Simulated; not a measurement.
# O6Ti2Si2, PBE: a self-consistent calculation at fixed positions

Program: an electronic-structure code (development build), plane waves with its own PAW datasets. The cell is a known structure type with other elements put in, then strained and with its atoms displaced. It was generated, and needn't be a real material.

## Input

Lengths are in Å, energies in eV and positions fractional. Keys for the starting density, mixing and convergence are left out.

```yaml
crystal:
  lattice:
    - [2.505279, 4.339466, -0.005181]
    - [-2.495489, 4.333814, 0.009163]
    - [-0.018562, -2.888637, 5.378356]
  atoms:
    - { symbol: O, position: [0.955802, 0.247035, 0.746985] }
    - { symbol: O, position: [0.546887, 0.951391, 0.749664] }
    - { symbol: O, position: [0.246981, 0.552852, 0.75216] }
    - { symbol: O, position: [0.053371, 0.742248, 0.253653] }
    - { symbol: O, position: [0.443927, 0.053806, 0.24658] }
    - { symbol: O, position: [0.749421, 0.45546, 0.256564] }
    - { symbol: Ti, position: [0.002524, 0.991351, 0.996729] }
    - { symbol: Ti, position: [0.497066, 0.503769, 0.506596] }
    - { symbol: Si, position: [0.247591, 0.26296, 0.756041] }
    - { symbol: Si, position: [0.758839, 0.741224, 0.256087] }
kpoints:
  mp_grid: { grid: [4, 4, 4], shift: [0.0, 0.5, 0.5] }
magnetization:
  spin_polarized: false
scf:
  occupations: { method: fermi_dirac }
  lower_state_search: "off"
hamiltonian:
  pseudopotentials: { kind: paw }
  xc: pbe
basis:
  ecutwfc: 420
```

## Result

- Free energy: -9679.0840 eV per cell, -967.9084 eV per atom (its zero depends on the PAW datasets)
- Energy extrapolated to zero smearing: -9678.8176 eV per cell
- Valence electrons: 68
- k-points at the start of the run: 32
- Spin: not polarised

Electrons near each atom are the smooth valence density's integral over a sphere (radii in Å: O 0.95, Ti 1.40, Si 1.40). The spheres may overlap, only waves up to 11 Å⁻¹ are summed, and the values aren't ionic charges.

| Atom | Electrons |
|---|---|
| O 1 | 5.93 |
| O 2 | 5.89 |
| O 3 | 5.96 |
| O 4 | 5.92 |
| O 5 | 5.84 |
| O 6 | 5.94 |
| Ti 7 | 10.85 |
| Ti 8 | 10.88 |
| Si 9 | 8.23 |
| Si 10 | 8.01 |

Long-wave Fourier components of the smooth valence density, as its integral over the cell times exp(-iG·r), in electrons:

| h k l | d, Å | Re | Im |
|---|---|---|---|
| 0 0 1 | 5.380 | -0.27 | 0.61 |
| 1 1 -1 | 4.187 | -0.08 | -0.10 |
| 0 1 0 | 4.186 | -0.47 | 0.79 |
| 1 0 0 | 4.183 | 0.27 | -0.89 |
| 1 0 -1 | 3.827 | 9.69 | -0.29 |
| 1 1 0 | 3.821 | 9.59 | 0.23 |
| 0 1 -1 | 3.805 | 10.2 | -0.11 |
| 0 1 1 | 2.959 | 20.0 | 0.42 |
| 1 1 -2 | 2.953 | 20.2 | 0.41 |
| 1 0 1 | 2.947 | 19.5 | -0.42 |
| 0 0 2 | 2.690 | -13.3 | 0.14 |
| 1 0 -2 | 2.595 | 0.03 | -0.81 |
| 1 1 1 | 2.590 | -0.20 | 1.04 |
| 0 1 -2 | 2.581 | 0.63 | 0.26 |

This state isn't known to be the ground state.
